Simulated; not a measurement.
# N2AuY, a composed functional: a self-consistent calculation at fixed positions

Program: an electronic-structure code (development build), plane waves with its own PAW datasets. The cell is a known structure type with other elements put in, at an estimated volume. It was generated, and needn't be a real material.

## Input

Lengths are in Å, energies in eV and positions fractional. Keys for the starting density, mixing and convergence are left out.

```yaml
crystal:
  lattice:
    - [1.687982, 2.92367, 0.0]
    - [-1.687982, 2.92367, 0.0]
    - [-1.687982, 0.974554, 5.579691]
  atoms:
    - { symbol: "N", position: [0.2361, 0.5278, 0.7083] }
    - { symbol: "N", position: [0.7639, 0.4722, 0.2917] }
    - { symbol: Au, position: [0.5, 0.0, 0.5] }
    - { symbol: "Y", position: [0.0, 0.0, 0.0] }
kpoints:
  mp_grid: { grid: [6, 6, 3], shift: [0.0, 0.0, 0.5] }
magnetization:
  spin_polarized: false
scf:
  occupations: { method: cold, width: 0.0292 }
  lower_state_search: "off"
hamiltonian:
  pseudopotentials: { kind: paw }
  xc: { exchange: r2scan, correlation: pbe }
basis:
  ecutwfc: 500
```

## Result

- Free energy: -17789.8713 eV per cell, -4447.4678 eV per atom (its zero depends on the PAW datasets)
- Energy extrapolated to zero smearing: -17789.8713 eV per cell
- Valence electrons: 40
- k-points at the start of the run: 34
- Spin: not polarised

Electrons near each atom are the smooth valence density's integral over a sphere (radii in Å: N 1.02, Au 1.40, Y 1.40). The spheres may overlap, only waves up to 11 Å⁻¹ are summed, and the values aren't ionic charges.

| Atom | Electrons |
|---|---|
| N 1 | 4.76 |
| N 2 | 4.76 |
| Au 3 | 17.91 |
| Y 4 | 8.87 |

Long-wave Fourier components of the smooth valence density, as its integral over the cell times exp(-iG·r), in electrons:

| h k l | d, Å | Re | Im |
|---|---|---|---|
| 0 0 1 | 5.580 | -10.2 | 0.00 |
| 1 0 0 | 2.880 | -5.73 | 0.00 |
| 0 1 1 | 2.880 | -5.73 | 0.00 |
| 1 1 0 | 2.880 | -5.73 | 0.00 |
| 0 0 2 | 2.790 | 10.1 | 0.00 |
| 1 0 -1 | 2.760 | 9.23 | 0.00 |
| 0 1 0 | 2.760 | 9.24 | 0.00 |
| 1 1 1 | 2.760 | 9.23 | 0.00 |
| 0 1 2 | 2.397 | 18.3 | 0.00 |
| 1 0 1 | 2.397 | 18.3 | 0.00 |
| 1 1 -1 | 2.397 | 18.3 | 0.00 |
| 0 1 -1 | 2.202 | -2.91 | 0.00 |
| 1 0 -2 | 2.202 | -2.91 | 0.00 |
| 1 1 2 | 2.202 | -2.91 | 0.00 |

This state isn't known to be the ground state.
